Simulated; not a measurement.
# YNb6Sn6, r2SCAN: a self-consistent calculation at fixed positions

Program: an electronic-structure code (development build), plane waves with its own PAW datasets. The cell is disordered. It was generated, and needn't be a real material.

## Input

Lengths are in Å, energies in eV and positions fractional. Keys for the starting density, mixing and convergence are left out.

```yaml
crystal:
  lattice:
    - [6.622347, -0.779023, 0.525877]
    - [1.252494, 7.350421, 0.133408]
    - [-0.713181, -0.027613, 5.666209]
  atoms:
    - { symbol: "Y", position: [0.106218, 0.537144, 0.99417] }
    - { symbol: Nb, position: [0.223691, 0.94962, 0.04362] }
    - { symbol: Nb, position: [0.843117, 0.53747, 0.535036] }
    - { symbol: Nb, position: [0.464986, 0.718027, 0.372322] }
    - { symbol: Nb, position: [0.848625, 0.246062, 0.188309] }
    - { symbol: Nb, position: [0.844198, 0.856593, 0.238808] }
    - { symbol: Nb, position: [0.738572, 0.898338, 0.738334] }
    - { symbol: Sn, position: [0.368368, 0.057265, 0.608429] }
    - { symbol: Sn, position: [0.327084, 0.372966, 0.402379] }
    - { symbol: Sn, position: [0.121686, 0.796213, 0.61146] }
    - { symbol: Sn, position: [0.634608, 0.281071, 0.760596] }
    - { symbol: Sn, position: [0.004257, 0.19644, 0.646705] }
    - { symbol: Sn, position: [0.511808, 0.613313, 0.858444] }
kpoints:
  mp_grid: { grid: [3, 3, 3], shift: [0.5, 0.5, 0.5] }
magnetization:
  spin_polarized: false
scf:
  occupations: { method: fermi_dirac }
  lower_state_search: "off"
hamiltonian:
  pseudopotentials: { kind: paw }
  xc: r2scan
basis:
  ecutwfc: 500
```

## Result

- Free energy: -67464.4513 eV per cell, -5189.5732 eV per atom (its zero depends on the PAW datasets)
- Energy extrapolated to zero smearing: -67464.2722 eV per cell
- Valence electrons: 173
- k-points at the start of the run: 14
- Spin: not polarised

Electrons near each atom are the smooth valence density's integral over a sphere (radii in Å: Y 1.40, Nb 1.40, Sn 1.40). The spheres may overlap, only waves up to 11 Å⁻¹ are summed, and the values aren't ionic charges.

| Atom | Electrons |
|---|---|
| Y 1 | 9.02 |
| Nb 2 | 11.18 |
| Nb 3 | 11.46 |
| Nb 4 | 11.40 |
| Nb 5 | 11.21 |
| Nb 6 | 11.28 |
| Nb 7 | 11.40 |
| Sn 8 | 12.80 |
| Sn 9 | 12.42 |
| Sn 10 | 12.75 |
| Sn 11 | 12.71 |
| Sn 12 | 12.62 |
| Sn 13 | 12.51 |

Long-wave Fourier components of the smooth valence density, as its integral over the cell times exp(-iG·r), in electrons:

| h k l | d, Å | Re | Im |
|---|---|---|---|
| 0 1 0 | 7.447 | 3.70 | 6.92 |
| 1 0 0 | 6.673 | 3.06 | 1.21 |
| 0 0 1 | 5.705 | -21.6 | 20.6 |
| 1 1 0 | 5.105 | 12.4 | -8.92 |
| 1 -1 0 | 4.845 | 2.53 | 0.45 |
| 0 1 -1 | 4.541 | -4.09 | -1.60 |
| 0 1 1 | 4.517 | 4.63 | 8.79 |
| 1 0 -1 | 4.435 | 5.58 | 10.4 |
| 1 0 1 | 4.244 | -2.72 | -3.45 |
| 1 1 -1 | 3.878 | 8.79 | -2.06 |
| 1 -1 -1 | 3.746 | -18.0 | 12.6 |
| 1 1 1 | 3.734 | 15.5 | 4.49 |
| 0 2 0 | 3.724 | -11.6 | 7.32 |
| 1 -1 1 | 3.641 | 6.97 | 1.43 |

This state isn't known to be the ground state.
